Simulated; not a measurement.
# Ir2BaIn9, PBE: a self-consistent calculation at fixed positions

Program: an electronic-structure code (development build), plane waves with its own PAW datasets. The cell matches entry 4344068 of the Crystallography Open Database, at 1.013 times its volume per atom.

## Input

Lengths are in Å, energies in eV and positions fractional. Keys for the starting density, mixing and convergence are left out.

```yaml
crystal:
  lattice:
    - [4.446871, 7.702205, 0.0]
    - [-4.446871, 7.702205, 0.0]
    - [0.0, 0.0, 4.288377]
  atoms:
    - { symbol: Ir, position: [0.6667, 0.6666, 0.0] }
    - { symbol: Ir, position: [0.3334, 0.3333, 0.0] }
    - { symbol: Ba, position: [0.0, 0.0, 0.0] }
    - { symbol: In, position: [0.41409, 0.79296, 0.5] }
    - { symbol: In, position: [0.20704, 0.20705, 0.5] }
    - { symbol: In, position: [0.79295, 0.41409, 0.5] }
    - { symbol: In, position: [0.58591, 0.20704, 0.5] }
    - { symbol: In, position: [0.79296, 0.79295, 0.5] }
    - { symbol: In, position: [0.20705, 0.58591, 0.5] }
    - { symbol: In, position: [0.0, 0.5, 0.0] }
    - { symbol: In, position: [0.5, 0.5, 0.0] }
    - { symbol: In, position: [0.5, 0.0, 0.0] }
kpoints:
  mp_grid: { grid: [3, 3, 4], shift: [0.0, 0.0, 0.0] }
magnetization:
  spin_polarized: false
scf:
  occupations: { method: fermi_dirac }
  lower_state_search: "off"
hamiltonian:
  pseudopotentials: { kind: paw }
  xc: pbe
basis:
  ecutwfc: 420
```

## Result

- Free energy: -80203.8269 eV per cell, -6683.6522 eV per atom (its zero depends on the PAW datasets)
- Energy extrapolated to zero smearing: -80203.7868 eV per cell
- Valence electrons: 161
- k-points at the start of the run: 12
- Spin: not polarised

Electrons near each atom are the smooth valence density's integral over a sphere (radii in Å: Ir 1.40, Ba 1.40, In 1.40). The spheres may overlap, only waves up to 11 Å⁻¹ are summed, and the values aren't ionic charges.

| Atom | Electrons |
|---|---|
| Ir 1 | 16.10 |
| Ir 2 | 16.10 |
| Ba 3 | 7.33 |
| In 4 | 11.47 |
| In 5 | 11.47 |
| In 6 | 11.47 |
| In 7 | 11.47 |
| In 8 | 11.47 |
| In 9 | 11.47 |
| In 10 | 11.66 |
| In 11 | 11.66 |
| In 12 | 11.66 |

Long-wave Fourier components of the smooth valence density, as its integral over the cell times exp(-iG·r), in electrons:

| h k l | d, Å | Re | Im |
|---|---|---|---|
| 0 1 0 | 7.702 | -26.9 | 0.00 |
| 1 0 0 | 7.702 | -26.9 | 0.00 |
| 1 1 0 | 7.702 | -26.9 | 0.00 |
| 1 -1 0 | 4.447 | 13.6 | -0.02 |
| 1 2 0 | 4.447 | 13.6 | 0.01 |
| 2 1 0 | 4.447 | 13.6 | -0.01 |
| 0 0 1 | 4.288 | 2.29 | 0.00 |
| 0 2 0 | 3.851 | -2.81 | -0.01 |
| 2 0 0 | 3.851 | -2.81 | 0.01 |
| 2 2 0 | 3.851 | -2.82 | 0.00 |
| 0 1 1 | 3.747 | -10.5 | 0.00 |
| 0 1 -1 | 3.747 | -10.5 | 0.00 |
| 1 0 1 | 3.747 | -10.5 | 0.00 |
| 1 0 -1 | 3.747 | -10.5 | 0.00 |

This state isn't known to be the ground state.
